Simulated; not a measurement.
# HgC4F6Sn, r2SCAN: a self-consistent calculation at fixed positions

Program: an electronic-structure code (development build), plane waves with its own PAW datasets. The cell is a crystal's, with a point defect. It was generated, and needn't be a real material.

## Input

Lengths are in Å, energies in eV and positions fractional. Keys for the starting density, mixing and convergence are left out.

```yaml
crystal:
  lattice:
    - [5.300978, -0.002274, -0.002456]
    - [-1.811723, 5.921964, -0.010294]
    - [-2.264356, -2.536113, 5.999194]
  atoms:
    - { symbol: Hg, position: [0.972709, 0.984424, 0.985122] }
    - { symbol: C, position: [0.218883, 0.128829, 0.809115] }
    - { symbol: C, position: [0.78429, 0.860294, 0.196407] }
    - { symbol: F, position: [0.395166, 0.011718, 0.743904] }
    - { symbol: F, position: [0.610689, 0.99346, 0.264067] }
    - { symbol: C, position: [0.196876, 0.327376, 0.746798] }
    - { symbol: C, position: [0.797205, 0.679295, 0.261332] }
    - { symbol: F, position: [0.343116, 0.402046, 0.615933] }
    - { symbol: F, position: [0.651959, 0.606486, 0.385969] }
    - { symbol: F, position: [0.024133, 0.458833, 0.783184] }
    - { symbol: F, position: [0.980586, 0.542367, 0.226634] }
    - { symbol: Sn, position: [0.419974, 0.718834, 0.537862] }
kpoints:
  mp_grid: { grid: [4, 4, 3], shift: [0.5, 0.0, 0.0] }
magnetization:
  spin_polarized: false
scf:
  occupations: { method: cold, width: 0.0213 }
  lower_state_search: "off"
hamiltonian:
  pseudopotentials: { kind: paw }
  xc: r2scan
basis:
  ecutwfc: 500
```

## Result

- Free energy: -25715.3408 eV per cell, -2142.9451 eV per atom (its zero depends on the PAW datasets)
- Energy extrapolated to zero smearing: -25715.3408 eV per cell
- Valence electrons: 92
- k-points at the start of the run: 24
- Spin: not polarised

Electrons near each atom are the smooth valence density's integral over a sphere (radii in Å: Hg 1.40, C 1.06, F 0.96, Sn 1.40). The spheres may overlap, only waves up to 11 Å⁻¹ are summed, and the values aren't ionic charges.

| Atom | Electrons |
|---|---|
| Hg 1 | 18.64 |
| C 2 | 4.19 |
| C 3 | 4.29 |
| F 4 | 6.83 |
| F 5 | 6.71 |
| C 6 | 4.51 |
| C 7 | 4.71 |
| F 8 | 6.82 |
| F 9 | 6.88 |
| F 10 | 6.74 |
| F 11 | 6.74 |
| Sn 12 | 12.39 |

Long-wave Fourier components of the smooth valence density, as its integral over the cell times exp(-iG·r), in electrons:

| h k l | d, Å | Re | Im |
|---|---|---|---|
| 0 0 1 | 5.993 | -0.09 | 4.31 |
| 0 1 0 | 5.449 | 6.54 | 13.2 |
| 0 1 -1 | 5.160 | 8.49 | -10.4 |
| 1 0 -1 | 4.769 | 4.97 | 8.21 |
| 1 0 0 | 4.558 | 5.25 | -2.27 |
| 1 -1 0 | 4.540 | 13.4 | 11.8 |
| 1 -1 -1 | 3.826 | 11.9 | -8.86 |
| 1 -1 1 | 3.442 | 6.10 | -7.12 |
| 0 1 1 | 3.420 | 34.2 | -6.85 |
| 1 1 -1 | 3.391 | 0.63 | 7.52 |
| 1 0 -2 | 3.236 | 10.3 | -7.75 |
| 0 1 -2 | 3.209 | 8.83 | 5.19 |
| 1 0 1 | 3.043 | 49.2 | 4.89 |
| 0 0 2 | 2.997 | -7.38 | 0.16 |

This state isn't known to be the ground state.
